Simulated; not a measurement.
# Au4Mg6K, a composed functional: a self-consistent calculation at fixed positions

Program: an electronic-structure code (development build), plane waves with its own PAW datasets. The cell is a known structure type with other elements put in, then strained and with its atoms displaced. It was generated, and needn't be a real material.

## Input

Lengths are in Å, energies in eV and positions fractional. Keys for the starting density, mixing and convergence are left out.

```yaml
crystal:
  lattice:
    - [7.554819, 0.053138, -0.25519]
    - [-3.731391, 6.422533, 0.40193]
    - [-0.140644, 0.174586, 3.992204]
  atoms:
    - { symbol: Au, position: [0.331204, 0.66053, 0.993345] }
    - { symbol: Au, position: [0.801228, 0.208533, 0.490447] }
    - { symbol: Au, position: [0.411006, 0.206073, 0.499091] }
    - { symbol: Au, position: [0.783867, 0.578189, 0.481711] }
    - { symbol: Mg, position: [0.183652, 0.803235, 0.513226] }
    - { symbol: Mg, position: [0.609206, 0.806525, 0.504993] }
    - { symbol: Mg, position: [0.214363, 0.396379, 0.483162] }
    - { symbol: Mg, position: [0.533259, 0.457004, 0.010981] }
    - { symbol: Mg, position: [0.935056, 0.451978, 0.998477] }
    - { symbol: Mg, position: [0.531671, 0.063239, 0.023997] }
    - { symbol: K, position: [0.985043, 0.997034, 0.998594] }
kpoints:
  mp_grid: { grid: [3, 3, 5], shift: [0.0, 0.0, 0.0] }
magnetization:
  spin_polarized: false
scf:
  occupations: { method: fermi_dirac, width: 0.026 }
  lower_state_search: "off"
hamiltonian:
  pseudopotentials: { kind: paw }
  xc: { exchange: rpw86, correlation: vwn5 }
basis:
  ecutwfc: 420
```

## Result

- Free energy: -66545.5301 eV per cell, -6049.5936 eV per atom (its zero depends on the PAW datasets)
- Energy extrapolated to zero smearing: -66545.5265 eV per cell
- Valence electrons: 145
- k-points at the start of the run: 23
- Spin: not polarised

Electrons near each atom are the smooth valence density's integral over a sphere (radii in Å: Au 1.40, Mg 1.40, K 1.40). The spheres may overlap, only waves up to 11 Å⁻¹ are summed, and the values aren't ionic charges.

| Atom | Electrons |
|---|---|
| Au 1 | 18.22 |
| Au 2 | 18.17 |
| Au 3 | 18.19 |
| Au 4 | 18.16 |
| Mg 5 | 9.25 |
| Mg 6 | 9.27 |
| Mg 7 | 9.35 |
| Mg 8 | 9.50 |
| Mg 9 | 9.44 |
| Mg 10 | 9.38 |
| K 11 | 7.99 |

Long-wave Fourier components of the smooth valence density, as its integral over the cell times exp(-iG·r), in electrons:

| h k l | d, Å | Re | Im |
|---|---|---|---|
| 1 0 0 | 6.558 | -16.9 | 5.53 |
| 1 -1 0 | 6.452 | -15.0 | -4.10 |
| 0 1 0 | 6.430 | -17.4 | -7.29 |
| 0 0 1 | 3.974 | -22.3 | -3.58 |
| 2 -1 0 | 3.770 | 1.09 | 0.92 |
| 1 1 0 | 3.757 | 4.75 | 0.76 |
| 1 -2 0 | 3.697 | 3.01 | -0.15 |
| 1 -1 -1 | 3.552 | -4.14 | 15.7 |
| 0 1 1 | 3.520 | -6.06 | 14.9 |
| 1 0 -1 | 3.424 | -5.85 | -14.3 |
| 1 0 1 | 3.374 | -0.65 | -12.4 |
| 2 0 0 | 3.279 | -8.88 | 19.7 |
| 0 1 -1 | 3.256 | -1.14 | 11.5 |
| 1 -1 1 | 3.237 | -6.17 | 14.1 |

This state isn't known to be the ground state.
